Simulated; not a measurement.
# WB2, PBE: a self-consistent calculation at fixed positions

Program: an electronic-structure code (development build), plane waves with its own PAW datasets. The cell is a known structure type with other elements put in, at an estimated volume. It was generated, and needn't be a real material.

## Input

Lengths are in Å, energies in eV and positions fractional. Keys for the starting density, mixing and convergence are left out.

```yaml
crystal:
  lattice:
    - [3.09768, 0.0, 0.0]
    - [-1.54884, 2.682672, 0.0]
    - [0.0, 0.0, 3.161665]
  atoms:
    - { symbol: W, position: [0.0, 0.0, 0.0] }
    - { symbol: B, position: [0.3333, 0.6667, 0.5] }
    - { symbol: B, position: [0.6666, 0.3333, 0.5] }
kpoints:
  mp_grid: { grid: [7, 7, 6], shift: [0.0, 0.0, 0.0] }
magnetization:
  spin_polarized: false
scf:
  occupations: { method: fermi_dirac, width: 0.0299 }
  lower_state_search: "off"
hamiltonian:
  pseudopotentials: { kind: paw }
  xc: pbe
basis:
  ecutwfc: 420
```

## Result

- Free energy: -10696.8535 eV per cell, -3565.6178 eV per atom (its zero depends on the PAW datasets)
- Energy extrapolated to zero smearing: -10696.8518 eV per cell
- Valence electrons: 20
- k-points at the start of the run: 64
- Spin: not polarised

Electrons near each atom are the smooth valence density's integral over a sphere (radii in Å: W 1.40, B 1.15). The spheres may overlap, only waves up to 11 Å⁻¹ are summed, and the values aren't ionic charges.

| Atom | Electrons |
|---|---|
| W 1 | 12.85 |
| B 2 | 3.51 |
| B 3 | 3.51 |

Long-wave Fourier components of the smooth valence density, as its integral over the cell times exp(-iG·r), in electrons:

| h k l | d, Å | Re | Im |
|---|---|---|---|
| 0 0 1 | 3.162 | 4.78 | 0.00 |
| 0 1 0 | 2.683 | 5.21 | 0.00 |
| 1 0 0 | 2.683 | 5.21 | 0.00 |
| 1 -1 0 | 2.683 | 5.21 | 0.00 |
| 0 1 1 | 2.046 | 4.66 | 0.00 |
| 0 1 -1 | 2.046 | 4.66 | 0.00 |
| 1 0 1 | 2.046 | 4.66 | 0.00 |
| 1 0 -1 | 2.046 | 4.66 | 0.00 |
| 1 -1 1 | 2.046 | 4.66 | 0.00 |
| 1 -1 -1 | 2.046 | 4.66 | 0.00 |
| 0 0 2 | 1.581 | 2.41 | 0.00 |
| 1 1 0 | 1.549 | 2.17 | 0.00 |
| 1 -2 0 | 1.549 | 2.17 | 0.00 |
| 2 -1 0 | 1.549 | 2.17 | 0.00 |

This state isn't known to be the ground state.
